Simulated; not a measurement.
# Ti2N2Br2, PBE: a self-consistent calculation at fixed positions

Program: an electronic-structure code (development build), plane waves with its own PAW datasets. The cell matches entry 1537489 of the Crystallography Open Database, at 0.986 times its volume per atom.

## Input

Lengths are in Å, energies in eV and positions fractional. Keys for the starting density, mixing and convergence are left out.

```yaml
crystal:
  lattice:
    - [3.909162, 0.0, 0.0]
    - [0.0, 3.333788, 0.0]
    - [0.0, 0.0, 8.294153]
  atoms:
    - { symbol: Ti, position: [0.0, 0.5, 0.08] }
    - { symbol: Ti, position: [0.5, 0.0, 0.92] }
    - { symbol: "N", position: [0.0, 0.0, 0.95] }
    - { symbol: "N", position: [0.5, 0.5, 0.05] }
    - { symbol: Br, position: [0.0, 0.0, 0.33] }
    - { symbol: Br, position: [0.5, 0.5, 0.67] }
kpoints:
  mp_grid: { grid: [5, 5, 2], shift: [0.5, 0.0, 0.0] }
magnetization:
  spin_polarized: false
scf:
  occupations: { method: cold, width: 0.0364 }
  lower_state_search: "off"
hamiltonian:
  pseudopotentials: { kind: paw }
  xc: pbe
basis:
  ecutwfc: 420
```

## Result

- Free energy: -11341.7888 eV per cell, -1890.2981 eV per atom (its zero depends on the PAW datasets)
- Energy extrapolated to zero smearing: -11341.7888 eV per cell
- Valence electrons: 48
- k-points at the start of the run: 18
- Spin: not polarised

Electrons near each atom are the smooth valence density's integral over a sphere (radii in Å: Ti 1.40, N 1.02, Br 1.40). The spheres may overlap, only waves up to 11 Å⁻¹ are summed, and the values aren't ionic charges.

| Atom | Electrons |
|---|---|
| Ti 1 | 11.71 |
| Ti 2 | 11.71 |
| N 3 | 5.05 |
| N 4 | 5.05 |
| Br 5 | 6.08 |
| Br 6 | 6.08 |

Long-wave Fourier components of the smooth valence density, as its integral over the cell times exp(-iG·r), in electrons:

| h k l | d, Å | Re | Im |
|---|---|---|---|
| 0 0 1 | 8.294 | 22.3 | 0.00 |
| 0 0 2 | 4.147 | 11.4 | 0.00 |
| 1 0 1 | 3.536 | 0.00 | -11.8 |
| 1 0 -1 | 3.536 | 0.00 | 11.8 |
| 0 1 1 | 3.093 | 0.00 | 3.92 |
| 0 1 -1 | 3.093 | 0.00 | -3.92 |
| 1 0 2 | 2.845 | 0.00 | -3.56 |
| 1 0 -2 | 2.845 | 0.00 | 3.56 |
| 0 0 3 | 2.765 | 9.66 | 0.00 |
| 0 1 2 | 2.598 | 0.00 | 17.8 |
| 0 1 -2 | 2.598 | 0.00 | -17.8 |
| 1 1 0 | 2.537 | -2.63 | 0.00 |
| 1 -1 0 | 2.537 | -2.63 | 0.00 |
| 1 1 1 | 2.426 | -6.73 | 0.00 |

This state isn't known to be the ground state.
